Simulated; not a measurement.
# Sr2S4F2Bi2, PBE with spin-orbit coupling: a self-consistent calculation at fixed positions

Program: an electronic-structure code (development build), plane waves with its own PAW datasets. The cell is a crystal's, with a point defect. It was generated, and needn't be a real material. It carries a charge of +2 e.

## Input

Lengths are in Å, energies in eV and positions fractional. Keys for the starting density, mixing and convergence are left out.

```yaml
crystal:
  lattice:
    - [4.004541, -0.03101, 0.030679]
    - [-0.03101, 4.060071, 0.010668]
    - [0.103899, 0.036127, 14.025569]
  atoms:
    - { symbol: Sr, position: [0.221414, 0.230138, 0.114734] }
    - { symbol: Sr, position: [0.727658, 0.765971, 0.892776] }
    - { symbol: S, position: [0.801512, 0.262821, 0.98013] }
    - { symbol: F, position: [0.248612, 0.729823, 0.990288] }
    - { symbol: Bi, position: [0.270259, 0.247387, 0.607259] }
    - { symbol: Bi, position: [0.703582, 0.703183, 0.370458] }
    - { symbol: S, position: [0.257992, 0.252883, 0.373018] }
    - { symbol: F, position: [0.708797, 0.777297, 0.628404] }
    - { symbol: S, position: [0.297429, 0.276787, 0.799479] }
    - { symbol: S, position: [0.738318, 0.727486, 0.199709] }
kpoints:
  mp_grid: { grid: [5, 5, 2], shift: [0.0, 0.5, 0.0] }
magnetization:
  noncollinear: true
  spin_orbit: true
scf:
  occupations: { method: fermi_dirac }
hamiltonian:
  pseudopotentials: { kind: paw_fr }
  xc: pbe
total_charge: 2
basis:
  ecutwfc: 420
```

## Result

- Free energy: -37210.3556 eV per cell, -3721.0356 eV per atom (its zero depends on the PAW datasets)
- Energy extrapolated to zero smearing: -37210.2214 eV per cell
- Valence electrons: 86
- k-points at the start of the run: 26
- Spin: spinor wavefunctions, with every site's spin moment under 0.01 μB

Electrons near each atom are the smooth valence density's integral over a sphere (radii in Å: Sr 1.40, S 1.32, F 0.96, Bi 1.40). The spheres may overlap, only waves up to 11 Å⁻¹ are summed, and the values aren't ionic charges.

| Atom | Electrons |
|---|---|
| Sr 1 | 8.05 |
| Sr 2 | 8.34 |
| S 3 | 5.37 |
| F 4 | 6.65 |
| Bi 5 | 12.39 |
| Bi 6 | 12.74 |
| S 7 | 5.17 |
| F 8 | 6.54 |
| S 9 | 4.99 |
| S 10 | 5.25 |

Long-wave Fourier components of the smooth valence density, as the integral over the cell of the density times exp(-iG·r), in electrons:

| h k l | d, Å | Re | Im |
|---|---|---|---|
| 0 0 1 | 14.024 | 0.90 | 0.18 |
| 0 0 2 | 7.012 | 7.86 | 0.78 |
| 0 0 3 | 4.675 | 17.6 | 7.21 |
| 0 1 0 | 4.060 | -2.64 | 4.30 |
| 1 0 0 | 4.004 | -5.83 | -0.30 |
| 0 1 1 | 3.905 | 6.06 | 4.90 |
| 0 1 -1 | 3.894 | -4.46 | -0.49 |
| 1 0 1 | 3.865 | 10.1 | -4.28 |
| 1 0 -1 | 3.835 | -0.01 | -1.15 |
| 0 1 2 | 3.522 | -15.1 | -3.82 |
| 0 0 4 | 3.506 | -25.6 | -0.28 |
| 0 1 -2 | 3.505 | 15.5 | 4.57 |
| 1 0 2 | 3.500 | -13.5 | -7.07 |
| 1 0 -2 | 3.454 | 17.2 | -3.02 |

A later search on this cell and these settings reached a state 1.3 meV per atom lower, so the state above isn't the ground state.
